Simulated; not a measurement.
# Os4Br4Cd2Hg2O4, PBE: a self-consistent calculation at fixed positions

Program: an electronic-structure code (development build), plane waves with its own PAW datasets. The cell is a stack of two films. It was generated, and needn't be a real material.

## Input

Lengths are in Å, energies in eV and positions fractional. Keys for the starting density, mixing and convergence are left out.

```yaml
crystal:
  lattice:
    - [3.542465, -0.024349, -0.023977]
    - [0.011765, 6.161944, -0.050658]
    - [-0.090901, -0.113939, 14.558888]
  atoms:
    - { symbol: Os, position: [0.907568, 0.658567, 0.092282] }
    - { symbol: Os, position: [0.437726, 0.648965, 0.387241] }
    - { symbol: Os, position: [0.409394, 0.151001, 0.186073] }
    - { symbol: Os, position: [0.905341, 0.135596, 0.492656] }
    - { symbol: Br, position: [0.888614, 0.049171, 0.098324] }
    - { symbol: Br, position: [0.407793, 0.029794, 0.382422] }
    - { symbol: Br, position: [0.43529, 0.530571, 0.200558] }
    - { symbol: Br, position: [0.917539, 0.535871, 0.482877] }
    - { symbol: Cd, position: [0.561475, 0.833348, 0.683512] }
    - { symbol: Cd, position: [0.005447, 0.834789, 0.879681] }
    - { symbol: Hg, position: [0.279494, 0.346902, 0.782404] }
    - { symbol: Hg, position: [0.770987, 0.340528, 0.963874] }
    - { symbol: O, position: [0.998919, 0.061869, 0.756023] }
    - { symbol: O, position: [0.5098, 0.05611, 0.925542] }
    - { symbol: O, position: [0.025367, 0.627867, 0.634866] }
    - { symbol: O, position: [0.517982, 0.648359, 0.811039] }
kpoints:
  mp_grid: { grid: [5, 3, 2], shift: [0.0, 0.0, 0.5] }
magnetization:
  spin_polarized: false
scf:
  occupations: { method: fermi_dirac }
  lower_state_search: "off"
hamiltonian:
  pseudopotentials: { kind: paw }
  xc: pbe
basis:
  ecutwfc: 420
```

## Result

- Free energy: -103053.1147 eV per cell, -6440.8197 eV per atom (its zero depends on the PAW datasets)
- Energy extrapolated to zero smearing: -103052.9230 eV per cell
- Valence electrons: 196
- k-points at the start of the run: 15
- Spin: not polarised

Electrons near each atom are the smooth valence density's integral over a sphere (radii in Å: Os 1.40, Br 1.40, Cd 1.40, Hg 1.40, O 0.95). The spheres may overlap, only waves up to 11 Å⁻¹ are summed, and the values aren't ionic charges.

| Atom | Electrons |
|---|---|
| Os 1 | 14.70 |
| Os 2 | 14.91 |
| Os 3 | 15.10 |
| Os 4 | 14.62 |
| Br 5 | 6.75 |
| Br 6 | 6.38 |
| Br 7 | 6.38 |
| Br 8 | 6.42 |
| Cd 9 | 18.66 |
| Cd 10 | 18.65 |
| Hg 11 | 18.63 |
| Hg 12 | 18.69 |
| O 13 | 5.55 |
| O 14 | 5.55 |
| O 15 | 5.44 |
| O 16 | 5.59 |

Long-wave Fourier components of the smooth valence density, as its integral over the cell times exp(-iG·r), in electrons:

| h k l | d, Å | Re | Im |
|---|---|---|---|
| 0 0 1 | 14.556 | 20.8 | 24.3 |
| 0 0 2 | 7.278 | -3.07 | 13.4 |
| 0 1 0 | 6.161 | 3.02 | 6.84 |
| 0 1 -1 | 5.707 | 5.28 | -14.0 |
| 0 1 1 | 5.641 | -13.1 | -4.78 |
| 0 0 3 | 4.852 | -18.2 | -22.3 |
| 0 1 -2 | 4.740 | -6.41 | -5.65 |
| 0 1 2 | 4.666 | -0.06 | -11.1 |
| 0 1 -3 | 3.842 | -15.1 | 9.18 |
| 0 1 3 | 3.783 | 1.22 | 28.8 |
| 0 0 4 | 3.639 | -8.50 | 29.6 |
| 1 0 0 | 3.542 | -1.31 | 8.01 |
| 1 0 -1 | 3.452 | 11.1 | 0.34 |
| 1 0 1 | 3.432 | 11.2 | 19.3 |

This state isn't known to be the ground state.
